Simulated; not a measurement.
# SH, r2SCAN: a self-consistent calculation at fixed positions

Program: an electronic-structure code (development build), plane waves with its own PAW datasets. The system is an isolated atom, molecule or cluster in a periodic box.

## Input

Lengths are in Å, energies in eV and positions fractional. Keys for the starting density, mixing and convergence are left out.

```yaml
crystal:
  lattice:
    - [12.161965, 0.0, 0.0]
    - [0.0, 11.103225, 0.0]
    - [0.0, 0.0, 11.600045]
  atoms:
    - { symbol: S, position: [0.54088892, 0.513827352, 0.535251951], spin: 1.0 }
    - { symbol: H, position: [0.45911108, 0.486172648, 0.464748049] }
kpoints:
  mp_grid: { grid: [1, 1, 1], shift: [0.0, 0.0, 0.0] }
magnetization:
  spin_polarized: true
scf:
  occupations: { method: fermi_dirac }
hamiltonian:
  pseudopotentials: { kind: paw }
  xc: r2scan
basis:
  ecutwfc: 500
```

## Result

- Free energy: -920.3111 eV per cell, -460.1556 eV per atom (its zero depends on the PAW datasets)
- Energy extrapolated to zero smearing: -920.3095 eV per cell
- Valence electrons: 7
- k-points at the start of the run: 1
- Spin: collinear
- Total spin moment of the cell: about 1.0 μB

Electrons near each atom are the smooth valence density's integral over a sphere (radii in Å: S 1.32, H 0.66). The spheres may overlap, only waves up to 11 Å⁻¹ are summed, and the values aren't ionic charges. The spin moments are the program's own, from other spheres that don't overlap.

| Atom | Electrons | Spin moment, μB |
|---|---|---|
| S 1 | 5.19 | 0.12 |
| H 2 | 0.78 | -0.01 |

Long-wave Fourier components of the smooth valence density, as its integral over the cell times exp(-iG·r), in electrons:

| h k l | d, Å | Re | Im |
|---|---|---|---|
| 1 0 0 | 12.162 | -6.44 | 1.26 |
| 0 0 1 | 11.600 | -6.48 | 1.08 |
| 0 1 0 | 11.103 | -6.52 | 0.42 |
| 1 0 1 | 8.394 | 5.62 | -2.14 |
| 1 0 -1 | 8.394 | 6.31 | -0.16 |
| 1 1 0 | 8.200 | 5.92 | -1.56 |
| 1 -1 0 | 8.200 | 6.09 | -0.77 |
| 0 1 1 | 8.021 | 5.90 | -1.37 |
| 0 1 -1 | 8.021 | 6.19 | 0.61 |
| 1 1 1 | 6.696 | -5.03 | 2.31 |
| 1 1 -1 | 6.696 | -5.94 | 0.53 |
| 1 -1 1 | 6.696 | -5.46 | 1.63 |
| 1 -1 -1 | 6.696 | -5.82 | -0.22 |
| 2 0 0 | 6.081 | 5.02 | -2.04 |

This state isn't known to be the ground state.
